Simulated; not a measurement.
# Cs4Ge2Zn10, RPBE: a self-consistent calculation at fixed positions

Program: an electronic-structure code (development build), plane waves with its own PAW datasets. The cell is a known structure type with other elements put in, at an estimated volume. It was generated, and needn't be a real material.

## Input

Lengths are in Å, energies in eV and positions fractional. Keys for the starting density, mixing and convergence are left out.

```yaml
crystal:
  lattice:
    - [4.746237, 0.0, 0.0]
    - [2.373119, -8.772099, 0.0]
    - [0.0, 0.0, -9.557182]
  atoms:
    - { symbol: Cs, position: [0.7941, 0.4118, 0.75] }
    - { symbol: Cs, position: [0.2059, 0.5882, 0.25] }
    - { symbol: Cs, position: [0.0, 0.0, 0.0] }
    - { symbol: Cs, position: [0.0, 0.0, 0.5] }
    - { symbol: Ge, position: [0.44414, 0.11172, 0.75] }
    - { symbol: Ge, position: [0.55586, 0.88828, 0.25] }
    - { symbol: Zn, position: [0.18537, 0.62926, 0.89151] }
    - { symbol: Zn, position: [0.81463, 0.37074, 0.39151] }
    - { symbol: Zn, position: [0.81463, 0.37074, 0.10849] }
    - { symbol: Zn, position: [0.18537, 0.62926, 0.60849] }
    - { symbol: Zn, position: [0.34295, 0.3141, 0.98612] }
    - { symbol: Zn, position: [0.65705, 0.6859, 0.48612] }
    - { symbol: Zn, position: [0.65705, 0.6859, 0.01388] }
    - { symbol: Zn, position: [0.34295, 0.3141, 0.51388] }
    - { symbol: Zn, position: [0.60411, 0.79178, 0.75] }
    - { symbol: Zn, position: [0.39589, 0.20822, 0.25] }
kpoints:
  mp_grid: { grid: [4, 2, 2], shift: [0.0, 0.0, 0.5] }
magnetization:
  spin_polarized: false
scf:
  occupations: { method: gaussian, width: 0.0154 }
  lower_state_search: "off"
hamiltonian:
  pseudopotentials: { kind: paw }
  xc: rpbe
basis:
  ecutwfc: 420
```

## Result

- Free energy: -64562.6465 eV per cell, -4035.1654 eV per atom (its zero depends on the PAW datasets)
- Energy extrapolated to zero smearing: -64562.6453 eV per cell
- Valence electrons: 184
- k-points at the start of the run: 6
- Spin: not polarised

Electrons near each atom are the smooth valence density's integral over a sphere (radii in Å: Cs 1.40, Ge 1.40, Zn 1.40). The spheres may overlap, only waves up to 11 Å⁻¹ are summed, and the values aren't ionic charges.

| Atom | Electrons |
|---|---|
| Cs 1 | 6.74 |
| Cs 2 | 6.74 |
| Cs 3 | 6.75 |
| Cs 4 | 6.75 |
| Ge 5 | 12.68 |
| Ge 6 | 12.68 |
| Zn 7 | 11.11 |
| Zn 8 | 11.11 |
| Zn 9 | 11.11 |
| Zn 10 | 11.11 |
| Zn 11 | 11.10 |
| Zn 12 | 11.10 |
| Zn 13 | 11.10 |
| Zn 14 | 11.10 |
| Zn 15 | 11.08 |
| Zn 16 | 11.08 |

Long-wave Fourier components of the smooth valence density, as its integral over the cell times exp(-iG·r), in electrons:

| h k l | d, Å | Re | Im |
|---|---|---|---|
| 0 1 0 | 8.772 | -20.7 | 0.00 |
| 0 1 1 | 6.463 | -13.9 | 0.00 |
| 0 1 -1 | 6.463 | 13.9 | 0.00 |
| 0 0 2 | 4.779 | 4.40 | 0.00 |
| 1 0 0 | 4.582 | -30.7 | 0.00 |
| 1 1 0 | 4.582 | -30.7 | 0.00 |
| 0 2 0 | 4.386 | -28.1 | 0.00 |
| 0 1 2 | 4.196 | -24.9 | 0.00 |
| 0 1 -2 | 4.196 | -24.9 | 0.00 |
| 1 0 1 | 4.131 | 11.9 | 0.00 |
| 1 0 -1 | 4.131 | -11.9 | 0.00 |
| 1 1 1 | 4.131 | -11.9 | 0.00 |
| 1 1 -1 | 4.131 | 11.9 | 0.00 |
| 0 2 1 | 3.986 | 25.8 | 0.00 |

This state isn't known to be the ground state.
